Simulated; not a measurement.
# B2H4, a composed functional: a self-consistent calculation at fixed positions

Program: an electronic-structure code (development build), plane waves with its own PAW datasets. The cell is a known structure type with other elements put in, then strained and with its atoms displaced. It was generated, and needn't be a real material.

## Input

Lengths are in Å, energies in eV and positions fractional. Keys for the starting density, mixing and convergence are left out.

```yaml
crystal:
  lattice:
    - [4.13907, -0.037216, 0.074677]
    - [-0.037216, 3.768049, -0.005239]
    - [0.049446, -0.003469, 2.645502]
  atoms:
    - { symbol: B, position: [0.977748, 0.988173, 0.984973] }
    - { symbol: B, position: [0.501319, 0.482726, 0.495471] }
    - { symbol: H, position: [0.303741, 0.267506, 0.947428] }
    - { symbol: H, position: [0.20576, 0.792356, 0.391407] }
    - { symbol: H, position: [0.73122, 0.704574, 0.010245] }
    - { symbol: H, position: [0.830696, 0.209975, 0.549798] }
kpoints:
  mp_grid: { grid: [4, 5, 7], shift: [0.5, 0.0, 0.5] }
magnetization:
  spin_polarized: false
scf:
  occupations: { method: gaussian, width: 0.0783 }
  lower_state_search: "off"
hamiltonian:
  pseudopotentials: { kind: paw }
  xc:
    exchange: { pbe: { weight: 1.0, kappa: 1.175, mu: 0.1597 } }
    correlation: pbesol
basis:
  ecutwfc: 420
```

## Result

- Free energy: -366.0441 eV per cell, -61.0074 eV per atom (its zero depends on the PAW datasets)
- Energy extrapolated to zero smearing: -366.0432 eV per cell
- Valence electrons: 10
- k-points at the start of the run: 70
- Spin: not polarised

Electrons near each atom are the smooth valence density's integral over a sphere (radii in Å: B 1.15, H 0.66). The spheres may overlap, only waves up to 11 Å⁻¹ are summed, and the values aren't ionic charges.

| Atom | Electrons |
|---|---|
| B 1 | 2.44 |
| B 2 | 2.26 |
| H 3 | 0.60 |
| H 4 | 0.59 |
| H 5 | 0.64 |
| H 6 | 0.62 |

Long-wave Fourier components of the smooth valence density, as its integral over the cell times exp(-iG·r), in electrons:

| h k l | d, Å | Re | Im |
|---|---|---|---|
| 1 0 0 | 4.136 | 0.24 | 0.24 |
| 0 1 0 | 3.768 | 0.11 | -0.06 |
| 1 -1 0 | 2.812 | 2.37 | -0.18 |
| 1 1 0 | 2.760 | 2.12 | 0.23 |
| 0 0 1 | 2.644 | 0.17 | 0.04 |
| 1 0 1 | 2.266 | 0.46 | 0.11 |
| 1 0 -1 | 2.192 | 0.86 | 0.08 |
| 0 1 -1 | 2.167 | 0.05 | 0.18 |
| 0 1 1 | 2.162 | 1.33 | 0.23 |
| 2 0 0 | 2.068 | -0.46 | 0.44 |
| 1 -1 1 | 1.952 | 1.06 | 0.06 |
| 1 1 1 | 1.931 | -1.41 | -0.05 |
| 1 -1 -1 | 1.901 | 1.49 | -0.43 |
| 1 1 -1 | 1.888 | -1.22 | 0.34 |

This state isn't known to be the ground state.
